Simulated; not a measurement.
# Na2Al2Si2, a composed functional: a self-consistent calculation at fixed positions

Program: an electronic-structure code (development build), plane waves with its own PAW datasets. The cell is a crystal's, with a point defect. It was generated, and needn't be a real material.

## Input

Lengths are in Å, energies in eV and positions fractional. Keys for the starting density, mixing and convergence are left out.

```yaml
crystal:
  lattice:
    - [4.028063, 0.024397, -0.029222]
    - [0.024397, 4.08259, 0.012529]
    - [-0.052148, 0.022359, 7.308647]
  atoms:
    - { symbol: Na, position: [0.760812, 0.224304, 0.98194] }
    - { symbol: Al, position: [0.259526, 0.766971, 0.983424] }
    - { symbol: Si, position: [0.277499, 0.261761, 0.223466] }
    - { symbol: Si, position: [0.781297, 0.752328, 0.782642] }
    - { symbol: Na, position: [0.270129, 0.238732, 0.610875] }
    - { symbol: Al, position: [0.731413, 0.731745, 0.392057] }
kpoints:
  mp_grid: { grid: [5, 5, 3], shift: [0.0, 0.0, 0.5] }
magnetization:
  spin_polarized: false
scf:
  occupations: { method: fermi_dirac }
  lower_state_search: "off"
hamiltonian:
  pseudopotentials: { kind: paw }
  xc: { exchange: rpw86, correlation: none }
basis:
  ecutwfc: 420
```

## Result

- Free energy: -5301.9722 eV per cell, -883.6620 eV per atom (its zero depends on the PAW datasets)
- Energy extrapolated to zero smearing: -5301.9422 eV per cell
- Valence electrons: 32
- k-points at the start of the run: 38
- Spin: not polarised

Electrons near each atom are the smooth valence density's integral over a sphere (radii in Å: Na 1.40, Al 1.40, Si 1.40). The spheres may overlap, only waves up to 11 Å⁻¹ are summed, and the values aren't ionic charges.

| Atom | Electrons |
|---|---|
| Na 1 | 8.74 |
| Al 2 | 2.20 |
| Si 3 | 3.18 |
| Si 4 | 3.39 |
| Na 5 | 8.34 |
| Al 6 | 1.74 |

Long-wave Fourier components of the smooth valence density, as the integral over the cell of the density times exp(-iG·r), in electrons:

| h k l | d, Å | Re | Im |
|---|---|---|---|
| 0 0 1 | 7.308 | 3.66 | 5.14 |
| 0 1 0 | 4.082 | 1.59 | -12.3 |
| 1 0 0 | 4.027 | -0.58 | 0.07 |
| 0 0 2 | 3.654 | 6.05 | -4.08 |
| 0 1 1 | 3.574 | 3.34 | -0.49 |
| 0 1 -1 | 3.554 | -1.53 | -1.88 |
| 1 0 -1 | 3.549 | 0.20 | 10.7 |
| 1 0 1 | 3.506 | 2.25 | 11.0 |
| 1 1 0 | 2.885 | -1.93 | 1.25 |
| 1 -1 0 | 2.850 | 1.91 | -0.08 |
| 0 1 2 | 2.731 | -4.73 | -7.09 |
| 1 0 -2 | 2.726 | 8.74 | 3.82 |
| 0 1 -2 | 2.714 | 6.97 | -6.68 |
| 1 1 -1 | 2.689 | 11.7 | 3.51 |

This state isn't known to be the ground state.
